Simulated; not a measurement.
# CuClO2, a composed functional: a self-consistent calculation at fixed positions

Program: an electronic-structure code (development build), plane waves with its own PAW datasets. The cell is a known structure type with other elements put in, at an estimated volume. It was generated, and needn't be a real material.

## Input

Lengths are in Å, energies in eV and positions fractional. Keys for the starting density, mixing and convergence are left out.

```yaml
crystal:
  lattice:
    - [0.766752, -3.109928, 0.0]
    - [0.766752, -1.46044, -2.745684]
    - [5.923538, 3.109928, 0.0]
  atoms:
    - { symbol: Cu, position: [0.0, 0.0, 0.0] }
    - { symbol: Cl, position: [0.0, 0.5, 0.5] }
    - { symbol: O, position: [0.222, 0.889, 0.333] }
    - { symbol: O, position: [0.778, 0.111, 0.667] }
kpoints:
  mp_grid: { grid: [4, 4, 2], shift: [0, 0, 0] }
magnetization:
  spin_polarized: false
scf:
  occupations: { method: fermi_dirac }
hamiltonian:
  pseudopotentials: { kind: paw }
  xc:
    exchange: pbe
    correlation: pbe
    exx: { coeff: 0.259, omega: 0.131 }
basis:
  ecutwfc: 420
```

## Result

The hybrid ran on the mesh above. Its free energy and density were then corrected to a 7×7×3 mesh, by adding the change that a PBE run showed between the two meshes.

- Free energy: -8827.6922 eV per cell, -2206.9231 eV per atom (its zero depends on the PAW datasets)
- Valence electrons: 38
- k-points at the start of the run: 14
- Spin: not polarised

Electrons near each atom are the smooth valence density's integral over a sphere (radii in Å: Cu 1.40, Cl 1.28, O 0.95). The spheres may overlap, only waves up to 11 Å⁻¹ are summed, and the values aren't ionic charges.

| Atom | Electrons |
|---|---|
| Cu 1 | 18.11 |
| Cl 2 | 6.00 |
| O 3 | 5.44 |
| O 4 | 5.44 |

Long-wave Fourier components of the smooth valence density, as its integral over the cell times exp(-iG·r), in electrons:

| h k l | d, Å | Re | Im |
|---|---|---|---|
| 0 0 1 | 6.430 | 6.23 | 0.00 |
| 0 0 2 | 3.215 | 13.9 | 0.00 |
| 1 1 0 | 2.746 | 17.4 | 0.00 |
| 0 1 0 | 2.746 | 17.4 | 0.00 |
| 1 0 -1 | 2.746 | 17.4 | 0.00 |
| 1 1 -1 | 2.666 | 17.9 | 0.00 |
| 0 1 1 | 2.666 | 17.9 | 0.00 |
| 1 0 0 | 2.666 | 17.9 | 0.00 |
| 1 1 1 | 2.405 | 8.44 | 0.00 |
| 0 1 -1 | 2.405 | 8.44 | 0.00 |
| 1 0 -2 | 2.405 | 8.41 | 0.00 |
| 1 0 1 | 2.252 | 4.24 | 0.00 |
| 1 1 -2 | 2.252 | 4.29 | 0.00 |
| 0 1 2 | 2.252 | 4.29 | 0.00 |

This state isn't known to be the ground state.
